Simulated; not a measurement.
# Hg2Se2ErNiSb, PBE: a self-consistent calculation at fixed positions

Program: an electronic-structure code (development build), plane waves with its own PAW datasets. The cell is a stack of two films. It was generated, and needn't be a real material.

## Input

Lengths are in Å, energies in eV and positions fractional. Keys for the starting density, mixing and convergence are left out.

```yaml
crystal:
  lattice:
    - [4.381572, -0.056255, -0.011959]
    - [2.239504, -3.778878, -0.013693]
    - [-0.031248, 0.023273, 11.609971]
  atoms:
    - { symbol: Hg, position: [0.895606, 0.696553, 0.093552] }
    - { symbol: Hg, position: [0.23123, 0.054985, 0.4005] }
    - { symbol: Se, position: [0.226528, 0.021689, 0.182693] }
    - { symbol: Se, position: [0.571819, 0.36327, 0.484876] }
    - { symbol: Er, position: [0.932743, 0.613086, 0.871071] }
    - { symbol: Ni, position: [0.589402, 0.247982, 0.782501] }
    - { symbol: Sb, position: [0.338429, 0.875042, 0.707599] }
kpoints:
  mp_grid: { grid: [5, 5, 2], shift: [0.0, 0.5, 0.5] }
magnetization:
  spin_polarized: false
scf:
  occupations: { method: fermi_dirac }
  lower_state_search: "off"
hamiltonian:
  pseudopotentials: { kind: paw }
  xc: pbe
basis:
  ecutwfc: 420
```

## Result

- Free energy: -62975.1216 eV per cell, -8996.4459 eV per atom (its zero depends on the PAW datasets)
- Energy extrapolated to zero smearing: -62974.7771 eV per cell
- Valence electrons: 127
- k-points at the start of the run: 25
- Spin: not polarised

Electrons near each atom are the smooth valence density's integral over a sphere (radii in Å: Hg 1.40, Se 1.40, Er 1.40, Ni 1.38, Sb 1.40). The spheres may overlap, only waves up to 11 Å⁻¹ are summed, and the values aren't ionic charges.

| Atom | Electrons |
|---|---|
| Hg 1 | 18.66 |
| Hg 2 | 18.62 |
| Se 3 | 15.00 |
| Se 4 | 14.91 |
| Er 5 | 20.19 |
| Ni 6 | 17.69 |
| Sb 7 | 13.15 |

Long-wave Fourier components of the smooth valence density, as its integral over the cell times exp(-iG·r), in electrons:

| h k l | d, Å | Re | Im |
|---|---|---|---|
| 0 0 1 | 11.610 | 5.71 | 8.86 |
| 0 0 2 | 5.805 | -10.4 | 11.8 |
| 0 0 3 | 3.870 | -36.1 | -37.5 |
| 1 1 0 | 3.826 | -9.78 | -6.39 |
| 0 1 0 | 3.750 | 8.08 | 0.99 |
| 1 0 0 | 3.741 | 0.80 | -6.44 |
| 1 1 -1 | 3.641 | -7.64 | 10.6 |
| 1 1 1 | 3.626 | -48.6 | 22.2 |
| 0 1 -1 | 3.572 | -14.3 | 42.8 |
| 0 1 1 | 3.564 | -10.1 | 8.73 |
| 1 0 -1 | 3.563 | 46.3 | 31.3 |
| 1 0 1 | 3.558 | 10.4 | 2.41 |
| 1 1 -2 | 3.204 | 1.28 | 10.8 |
| 1 1 2 | 3.185 | -7.14 | 3.82 |

This state isn't known to be the ground state.
